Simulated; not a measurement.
# Ta2S4Sn2, PBE: a self-consistent calculation at fixed positions

Program: an electronic-structure code (development build), plane waves with its own PAW datasets. The cell is disordered. It was generated, and needn't be a real material.

## Input

Lengths are in Å, energies in eV and positions fractional. Keys for the starting density, mixing and convergence are left out.

```yaml
crystal:
  lattice:
    - [5.728782, -0.874044, -1.036555]
    - [-0.753339, 5.42779, -1.114386]
    - [1.211376, 4.018829, 4.877044]
  atoms:
    - { symbol: Ta, position: [0.938956, 0.817185, 0.130897] }
    - { symbol: Ta, position: [0.170453, 0.414811, 0.612513] }
    - { symbol: S, position: [0.58283, 0.336948, 0.435135] }
    - { symbol: S, position: [0.775085, 0.961429, 0.663979] }
    - { symbol: S, position: [0.653501, 0.466845, 0.762338] }
    - { symbol: S, position: [0.151928, 0.970757, 0.489587] }
    - { symbol: Sn, position: [0.511347, 0.042154, 0.185272] }
    - { symbol: Sn, position: [0.36067, 0.715717, 0.922578] }
kpoints:
  mp_grid: { grid: [3, 4, 3], shift: [0.5, 0.5, 0.5] }
magnetization:
  spin_polarized: false
scf:
  occupations: { method: fermi_dirac, width: 0.0709 }
  lower_state_search: "off"
hamiltonian:
  pseudopotentials: { kind: paw }
  xc: pbe
basis:
  ecutwfc: 420
```

## Result

- Free energy: -35515.3810 eV per cell, -4439.4226 eV per atom (its zero depends on the PAW datasets)
- Energy extrapolated to zero smearing: -35515.3138 eV per cell
- Valence electrons: 78
- k-points at the start of the run: 18
- Spin: not polarised

Electrons near each atom are the smooth valence density's integral over a sphere (radii in Å: Ta 1.40, S 1.32, Sn 1.40). The spheres may overlap, only waves up to 11 Å⁻¹ are summed, and the values aren't ionic charges.

| Atom | Electrons |
|---|---|
| Ta 1 | 10.68 |
| Ta 2 | 10.67 |
| S 3 | 5.21 |
| S 4 | 5.24 |
| S 5 | 5.20 |
| S 6 | 5.22 |
| Sn 7 | 12.15 |
| Sn 8 | 12.13 |

Long-wave Fourier components of the smooth valence density, as the integral over the cell of the density times exp(-iG·r), in electrons:

| h k l | d, Å | Re | Im |
|---|---|---|---|
| 0 0 1 | 5.796 | 3.01 | 0.42 |
| 1 0 0 | 5.701 | -7.77 | -6.33 |
| 0 1 1 | 4.938 | 7.07 | 0.92 |
| 0 1 0 | 4.894 | 5.89 | 8.97 |
| 1 -1 0 | 4.268 | -4.96 | 1.39 |
| 1 0 1 | 4.212 | -1.34 | 3.60 |
| 1 -1 -1 | 4.141 | 9.02 | -3.94 |
| 1 0 -1 | 3.932 | -12.5 | -1.57 |
| 1 1 1 | 3.425 | 11.9 | 6.69 |
| 1 1 0 | 3.331 | 0.38 | 10.0 |
| 0 1 2 | 3.165 | -7.73 | -3.82 |
| 0 1 -1 | 3.131 | 4.99 | 28.4 |
| 1 -1 1 | 3.002 | -18.8 | 4.10 |
| 0 0 2 | 2.898 | -0.02 | -10.8 |

This state isn't known to be the ground state.
